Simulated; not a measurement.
# PtCoO2, r2SCAN with spin-orbit coupling: a self-consistent calculation at fixed positions

Program: an electronic-structure code (development build), plane waves with its own PAW datasets. The cell is a known structure type with other elements put in, then strained and with its atoms displaced. It was generated, and needn't be a real material.

## Input

Lengths are in Å, energies in eV and positions fractional. Keys for the starting density, mixing and convergence are left out.

```yaml
crystal:
  lattice:
    - [1.454422, 2.376622, -0.073043]
    - [-1.50674, 2.406828, -0.008632]
    - [-0.117495, -1.693269, 5.820123]
  atoms:
    - { symbol: Pt, position: [0.052293, 0.988013, 0.024663] }
    - { symbol: Co, position: [0.421234, 0.528552, 0.445733], spin: 3, spin_axis: [0.5218, 0.85266, -0.02621] }
    - { symbol: O, position: [0.17844, 0.068202, 0.359092] }
    - { symbol: O, position: [0.881237, 0.867616, 0.701139] }
kpoints:
  mp_grid: { grid: [7, 7, 3], shift: [0.0, 0.5, 0.0] }
magnetization:
  noncollinear: true
  spin_orbit: true
scf:
  occupations: { method: cold, width: 0.168 }
hamiltonian:
  pseudopotentials: { kind: paw_fr }
  xc: r2scan
basis:
  ecutwfc: 500
```

## Result

- Free energy: -18773.9944 eV per cell, -4693.4986 eV per atom (its zero depends on the PAW datasets)
- Energy extrapolated to zero smearing: -18773.9958 eV per cell
- Valence electrons: 47
- k-points at the start of the run: 147
- Spin: spinor wavefunctions
- Total spin moment of the cell: about (1.0, 1.6, 0.0) μB

Electrons near each atom are the smooth valence density's integral over a sphere (radii in Å: Pt 1.40, Co 1.39, O 0.95). The spheres may overlap, only waves up to 11 Å⁻¹ are summed, and the values aren't ionic charges. The spin moments are the program's own, under a smooth weight round each atom that overlaps its neighbours', so an atom can show some of a neighbour's spin and they needn't add up to the total.

| Atom | Electrons | Spin moment (x, y, z), μB |
|---|---|---|
| Pt 1 | 17.39 | -0.03, -0.04, 0.01 |
| Co 2 | 18.92 | 0.90, 1.47, -0.05 |
| O 3 | 6.27 | 0.35, 0.57, -0.02 |
| O 4 | 5.71 | 0.04, 0.07, 0.00 |

Long-wave Fourier components of the smooth valence density, as its integral over the cell times exp(-iG·r), in electrons:

| h k l | d, Å | Re | Im |
|---|---|---|---|
| 0 0 1 | 5.786 | -4.36 | -6.44 |
| 0 0 2 | 2.893 | 15.1 | 6.14 |
| 0 1 0 | 2.522 | 3.82 | 3.91 |
| 1 0 0 | 2.446 | 2.76 | -8.94 |
| 1 0 -1 | 2.431 | 22.5 | 0.26 |
| 0 1 -1 | 2.425 | 18.7 | -3.16 |
| 1 1 -1 | 2.379 | 3.60 | 0.81 |
| 1 1 0 | 2.284 | 17.7 | 1.29 |
| 0 1 1 | 2.213 | 11.5 | 0.97 |
| 1 1 -2 | 2.125 | 11.3 | -5.32 |
| 1 0 1 | 2.109 | 6.89 | 6.58 |
| 1 0 -2 | 2.080 | -9.09 | 0.53 |
| 0 1 -2 | 2.031 | -5.08 | 6.72 |
| 1 1 1 | 1.938 | -6.88 | -7.22 |

This state isn't known to be the ground state.
